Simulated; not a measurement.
# AuI2S2, r2SCAN: a self-consistent calculation at fixed positions

Program: an electronic-structure code (development build), plane waves with its own PAW datasets. The system is an isolated atom, molecule or cluster in a periodic box.

## Input

Lengths are in Å, energies in eV and positions fractional. Keys for the starting density, mixing and convergence are left out.

```yaml
crystal:
  lattice:
    - [15.095117, 0.0, 0.0]
    - [0.0, 14.02636, 0.0]
    - [0.0, 0.0, 14.109694]
  atoms:
    - { symbol: Au, position: [0.489702735, 0.477850775, 0.522315361] }
    - { symbol: I, position: [0.641644153, 0.570503988, 0.558955495] }
    - { symbol: I, position: [0.358355847, 0.61433875, 0.50346491] }
    - { symbol: S, position: [0.449545646, 0.38566125, 0.616616528] }
    - { symbol: S, position: [0.495844494, 0.411794755, 0.383383472] }
kpoints:
  mp_grid: { grid: [1, 1, 1], shift: [0.0, 0.0, 0.0] }
magnetization:
  spin_polarized: false
scf:
  occupations: { method: fermi_dirac, width: 0.0116 }
  lower_state_search: "off"
hamiltonian:
  pseudopotentials: { kind: paw }
  xc: r2scan
total_charge: 1
basis:
  ecutwfc: 500
```

## Result

- Free energy: -30018.6528 eV per cell, -6003.7306 eV per atom (its zero depends on the PAW datasets)
- Energy extrapolated to zero smearing: -30018.6528 eV per cell
- Valence electrons: 64
- k-points at the start of the run: 1
- Spin: not polarised

Electrons near each atom are the smooth valence density's integral over a sphere (radii in Å: Au 1.40, I 1.40, S 1.32). The spheres may overlap, only waves up to 11 Å⁻¹ are summed, and the values aren't ionic charges.

| Atom | Electrons |
|---|---|
| Au 1 | 18.32 |
| I 2 | 14.92 |
| I 3 | 14.89 |
| S 4 | 5.58 |
| S 5 | 5.09 |

Long-wave Fourier components of the smooth valence density, as its integral over the cell times exp(-iG·r), in electrons:

| h k l | d, Å | Re | Im |
|---|---|---|---|
| 1 0 0 | 15.095 | -50.0 | -3.08 |
| 0 0 1 | 14.110 | -58.1 | 8.77 |
| 0 1 0 | 14.026 | -54.2 | 8.54 |
| 1 0 1 | 10.308 | 42.1 | -2.84 |
| 1 0 -1 | 10.308 | 48.1 | 9.50 |
| 1 1 0 | 10.275 | 44.4 | -1.57 |
| 1 -1 0 | 10.275 | 41.4 | 3.02 |
| 0 1 1 | 9.947 | 47.5 | -17.1 |
| 0 1 -1 | 9.947 | 51.3 | -1.96 |
| 1 1 1 | 8.306 | -37.1 | 5.43 |
| 1 1 -1 | 8.306 | -44.8 | -0.53 |
| 1 -1 1 | 8.306 | -34.9 | 3.06 |
| 1 -1 -1 | 8.306 | -38.6 | -12.2 |
| 2 0 0 | 7.548 | 20.1 | 5.45 |

This state isn't known to be the ground state.
